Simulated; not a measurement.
# W, B3LYP: a self-consistent calculation at fixed positions

Program: an electronic-structure code (development build), plane waves with its own PAW datasets. The system is an isolated atom, molecule or cluster in a periodic box.

## Input

Lengths are in Å, energies in eV and positions fractional. Keys for the starting density, mixing and convergence are left out.

```yaml
crystal:
  lattice:
    - [8.224896, 0.0, 0.0]
    - [0.0, 7.93892, 0.0]
    - [0.0, 0.0, 7.934814]
  atoms:
    - { symbol: W, position: [0.5, 0.5, 0.5], spin: 4.0 }
kpoints:
  mp_grid: { grid: [1, 1, 1], shift: [0, 0, 0] }
magnetization:
  spin_polarized: true
scf:
  occupations: { method: gaussian, width: 0.0132 }
hamiltonian:
  pseudopotentials: { kind: paw }
  xc: b3lyp
basis:
  ecutwfc: 420
```

## Result

- Free energy: -10389.9008 eV per cell, -10389.9008 eV per atom (its zero depends on the PAW datasets)
- Valence electrons: 14
- k-points at the start of the run: 1
- Spin: collinear
- Total spin moment of the cell: about 6.0 μB

Electrons near each atom are the smooth valence density's integral over a sphere (radii in Å: W 1.40). The spheres may overlap, only waves up to 11 Å⁻¹ are summed, and the values aren't ionic charges. The spin moments are the program's own, from other spheres that don't overlap.

| Atom | Electrons | Spin moment, μB |
|---|---|---|
| W 1 | 12.06 | 5.97 |

Long-wave Fourier components of the smooth valence density, as its integral over the cell times exp(-iG·r), in electrons:

| h k l | d, Å | Re | Im |
|---|---|---|---|
| 1 0 0 | 8.225 | -12.7 | 0.00 |
| 0 1 0 | 7.939 | -12.6 | 0.00 |
| 0 0 1 | 7.935 | -12.6 | 0.00 |
| 1 1 0 | 5.712 | 11.5 | 0.00 |
| 1 -1 0 | 5.712 | 11.5 | 0.00 |
| 1 0 1 | 5.711 | 11.5 | 0.00 |
| 1 0 -1 | 5.711 | 11.5 | 0.00 |
| 0 1 1 | 5.612 | 11.4 | 0.00 |
| 0 1 -1 | 5.612 | 11.4 | 0.00 |
| 1 1 1 | 4.636 | -10.4 | 0.00 |
| 1 1 -1 | 4.636 | -10.4 | 0.00 |
| 1 -1 1 | 4.636 | -10.4 | 0.00 |
| 1 -1 -1 | 4.636 | -10.4 | 0.00 |
| 2 0 0 | 4.112 | 9.74 | 0.00 |

This state isn't known to be the ground state.
